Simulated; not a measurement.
# InICs2F6, a composed functional: a self-consistent calculation at fixed positions

Program: an electronic-structure code (development build), plane waves with its own PAW datasets. The cell is a known structure type with other elements put in, at an estimated volume. It was generated, and needn't be a real material.

## Input

Lengths are in Å, energies in eV and positions fractional. Keys for the starting density, mixing and convergence are left out.

```yaml
crystal:
  lattice:
    - [0.0, 4.634376, 4.634376]
    - [4.634376, 0.0, 4.634376]
    - [4.634376, 4.634376, 0.0]
  atoms:
    - { symbol: In, position: [0.0, 0.0, 0.0] }
    - { symbol: I, position: [0.5, 0.5, 0.5] }
    - { symbol: Cs, position: [0.25, 0.25, 0.25] }
    - { symbol: Cs, position: [0.75, 0.75, 0.75] }
    - { symbol: F, position: [0.228, 0.228, 0.772] }
    - { symbol: F, position: [0.772, 0.772, 0.228] }
    - { symbol: F, position: [0.772, 0.228, 0.228] }
    - { symbol: F, position: [0.228, 0.772, 0.772] }
    - { symbol: F, position: [0.228, 0.772, 0.228] }
    - { symbol: F, position: [0.772, 0.228, 0.772] }
kpoints:
  mp_grid: { grid: [4, 4, 4], shift: [0.0, 0.0, 0.0] }
magnetization:
  spin_polarized: false
scf:
  occupations: { method: fermi_dirac }
  lower_state_search: "off"
hamiltonian:
  pseudopotentials: { kind: paw }
  xc: { exchange: { rpw86: 0.73, rpbe: 0.27 }, correlation: pbe }
basis:
  ecutwfc: 420
```

## Result

- Free energy: -29503.5153 eV per cell, -2950.3515 eV per atom (its zero depends on the PAW datasets)
- Energy extrapolated to zero smearing: -29503.3957 eV per cell
- Valence electrons: 90
- k-points at the start of the run: 8
- Spin: not polarised

Electrons near each atom are the smooth valence density's integral over a sphere (radii in Å: In 1.40, I 1.40, Cs 1.40, F 0.96). The spheres may overlap, only waves up to 11 Å⁻¹ are summed, and the values aren't ionic charges.

| Atom | Electrons |
|---|---|
| In 1 | 11.62 |
| I 2 | 14.87 |
| Cs 3 | 6.69 |
| Cs 4 | 6.69 |
| F 5 | 6.68 |
| F 6 | 6.68 |
| F 7 | 6.68 |
| F 8 | 6.68 |
| F 9 | 6.68 |
| F 10 | 6.68 |

Long-wave Fourier components of the smooth valence density, as its integral over the cell times exp(-iG·r), in electrons:

| h k l | d, Å | Re | Im |
|---|---|---|---|
| 0 0 1 | 5.351 | 1.85 | 0.00 |
| 0 1 0 | 5.351 | 1.85 | 0.00 |
| 1 0 0 | 5.351 | 1.85 | 0.00 |
| 1 1 1 | 5.351 | 1.85 | 0.00 |
| 0 1 1 | 4.634 | 25.4 | 0.00 |
| 1 0 1 | 4.634 | 25.4 | 0.00 |
| 1 1 0 | 4.634 | 25.4 | 0.00 |
| 0 1 -1 | 3.277 | 15.2 | 0.00 |
| 1 0 -1 | 3.277 | 15.2 | 0.00 |
| 1 1 2 | 3.277 | 15.2 | 0.00 |
| 1 2 1 | 3.277 | 15.2 | 0.00 |
| 1 -1 0 | 3.277 | 15.2 | 0.00 |
| 2 1 1 | 3.277 | 15.2 | 0.00 |
| 1 1 -1 | 2.795 | -3.74 | 0.00 |

This state isn't known to be the ground state.
